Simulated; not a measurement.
# P2Tl2O8, a composed functional: a self-consistent calculation at fixed positions

Program: an electronic-structure code (development build), plane waves with its own PAW datasets. The cell is strained, with displaced atoms. It was generated, and needn't be a real material.

## Input

Lengths are in Å, energies in eV and positions fractional. Keys for the starting density, mixing and convergence are left out.

```yaml
crystal:
  lattice:
    - [2.581886, 3.916831, -0.017121]
    - [2.690234, -3.989807, -0.017201]
    - [0.044985, -7.0e-05, -6.908076]
  atoms:
    - { symbol: P, position: [0.355411, 0.626295, 0.747775] }
    - { symbol: P, position: [0.649883, 0.357543, 0.24001] }
    - { symbol: Tl, position: [0.023554, 0.002997, 0.994999] }
    - { symbol: Tl, position: [0.999091, 0.986948, 0.499587] }
    - { symbol: O, position: [0.703633, 0.768388, 0.733793] }
    - { symbol: O, position: [0.302775, 0.239623, 0.242371] }
    - { symbol: O, position: [0.764171, 0.704579, 0.26085] }
    - { symbol: O, position: [0.22469, 0.283807, 0.746391] }
    - { symbol: O, position: [0.244787, 0.765839, 0.931566] }
    - { symbol: O, position: [0.749775, 0.241698, 0.428695] }
    - { symbol: O, position: [0.758164, 0.237066, 0.064733] }
    - { symbol: O, position: [0.252083, 0.767919, 0.572414] }
kpoints:
  mp_grid: { grid: [4, 4, 3], shift: [0.5, 0.5, 0.5] }
magnetization:
  spin_polarized: false
scf:
  occupations: { method: fermi_dirac }
  lower_state_search: "off"
hamiltonian:
  pseudopotentials: { kind: paw }
  xc: { exchange: { rpw86: 0.5, slater: 0.5 }, correlation: pbe }
basis:
  ecutwfc: 420
```

## Result

- Free energy: -28536.2133 eV per cell, -2378.0178 eV per atom (its zero depends on the PAW datasets)
- Energy extrapolated to zero smearing: -28536.2133 eV per cell
- Valence electrons: 84
- k-points at the start of the run: 24
- Spin: not polarised

Electrons near each atom are the smooth valence density's integral over a sphere (radii in Å: P 1.39, Tl 1.40, O 0.95). The spheres may overlap, only waves up to 11 Å⁻¹ are summed, and the values aren't ionic charges.

| Atom | Electrons |
|---|---|
| P 1 | 9.54 |
| P 2 | 9.92 |
| Tl 3 | 11.74 |
| Tl 4 | 11.69 |
| O 5 | 5.94 |
| O 6 | 5.94 |
| O 7 | 5.88 |
| O 8 | 5.93 |
| O 9 | 5.92 |
| O 10 | 5.88 |
| O 11 | 5.93 |
| O 12 | 5.94 |

Long-wave Fourier components of the smooth valence density, as its integral over the cell times exp(-iG·r), in electrons:

| h k l | d, Å | Re | Im |
|---|---|---|---|
| 0 0 1 | 6.908 | -0.54 | 0.42 |
| 0 1 0 | 4.442 | 15.0 | 0.26 |
| 1 0 0 | 4.330 | 13.3 | -1.09 |
| 1 -1 0 | 3.952 | 14.5 | -1.92 |
| 0 1 1 | 3.755 | -11.9 | -1.07 |
| 0 1 -1 | 3.718 | 12.1 | -2.79 |
| 1 0 1 | 3.687 | 12.6 | -1.37 |
| 1 0 -1 | 3.651 | -11.9 | -2.68 |
| 0 0 2 | 3.454 | 4.86 | -0.68 |
| 1 -1 1 | 3.431 | -10.9 | -0.24 |
| 1 -1 -1 | 3.430 | 9.35 | -0.84 |
| 0 1 2 | 2.741 | 16.3 | 0.61 |
| 1 0 2 | 2.715 | 14.9 | 0.24 |
| 0 1 -2 | 2.712 | 16.1 | 0.28 |

This state isn't known to be the ground state.
